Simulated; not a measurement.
# N4Ce2, PBE: a self-consistent calculation at fixed positions

Program: an electronic-structure code (development build), plane waves with its own PAW datasets. The cell is a known structure type with other elements put in, at an estimated volume. It was generated, and needn't be a real material.

## Input

Lengths are in Å, energies in eV and positions fractional. Keys for the starting density, mixing and convergence are left out.

```yaml
crystal:
  lattice:
    - [0.0, 3.88306777, 0.0]
    - [3.88306777, 0.0, 0.0]
    - [1.94153389, 1.94153389, -6.4655515]
  atoms:
    - { symbol: "N", position: [0.4167, 0.4167, 0.1666] }
    - { symbol: "N", position: [0.1667, 0.6667, 0.6666] }
    - { symbol: "N", position: [0.3333, 0.8333, 0.3334] }
    - { symbol: "N", position: [0.5833, 0.5833, 0.8334] }
    - { symbol: Ce, position: [0.0, 0.0, 0.0], spin: 1.0 }
    - { symbol: Ce, position: [0.75, 0.25, 0.5], spin: -1.0 }
kpoints:
  mp_grid: { grid: [5, 5, 3], shift: [0.5, 0.5, 0.0] }
magnetization:
  spin_polarized: true
scf:
  occupations: { method: gaussian, width: 0.0676 }
hamiltonian:
  pseudopotentials: { kind: paw }
  xc: pbe
basis:
  ecutwfc: 420
```

## Result

- Free energy: -14683.6873 eV per cell, -2447.2812 eV per atom (its zero depends on the PAW datasets)
- Energy extrapolated to zero smearing: -14683.6675 eV per cell
- Valence electrons: 44
- k-points at the start of the run: 24
- Spin: collinear
- Total spin moment of the cell: about 1.9 μB

Electrons near each atom are the smooth valence density's integral over a sphere (radii in Å: N 1.02, Ce 1.40). The spheres may overlap, only waves up to 11 Å⁻¹ are summed, and the values aren't ionic charges. The spin moments are the program's own, from other spheres that don't overlap.

| Atom | Electrons | Spin moment, μB |
|---|---|---|
| N 1 | 4.40 | 0.00 |
| N 2 | 4.40 | 0.00 |
| N 3 | 4.40 | 0.00 |
| N 4 | 4.40 | 0.00 |
| Ce 5 | 9.17 | 0.81 |
| Ce 6 | 9.17 | 0.81 |

Long-wave Fourier components of the smooth valence density, as its integral over the cell times exp(-iG·r), in electrons:

| h k l | d, Å | Re | Im |
|---|---|---|---|
| 0 1 0 | 3.719 | -0.55 | 0.55 |
| 0 1 1 | 3.719 | -0.55 | -0.55 |
| 1 0 0 | 3.719 | -0.55 | -0.55 |
| 1 0 1 | 3.719 | -0.55 | 0.55 |
| 0 0 2 | 3.233 | 3.13 | 0.00 |
| 0 1 2 | 2.885 | 4.27 | -4.27 |
| 0 1 -1 | 2.885 | 4.27 | 4.27 |
| 1 0 2 | 2.885 | 4.27 | 4.27 |
| 1 0 -1 | 2.885 | 4.27 | -4.27 |
| 1 1 0 | 2.527 | 12.1 | 0.00 |
| 1 1 2 | 2.527 | 12.1 | 0.00 |
| 1 -1 1 | 2.527 | 12.1 | 0.00 |
| 1 -1 -1 | 2.527 | 12.1 | 0.00 |
| 0 1 3 | 2.152 | 5.98 | 5.98 |

This state isn't known to be the ground state. An open f shell has many self-consistent states, and a run often ends in a higher one.
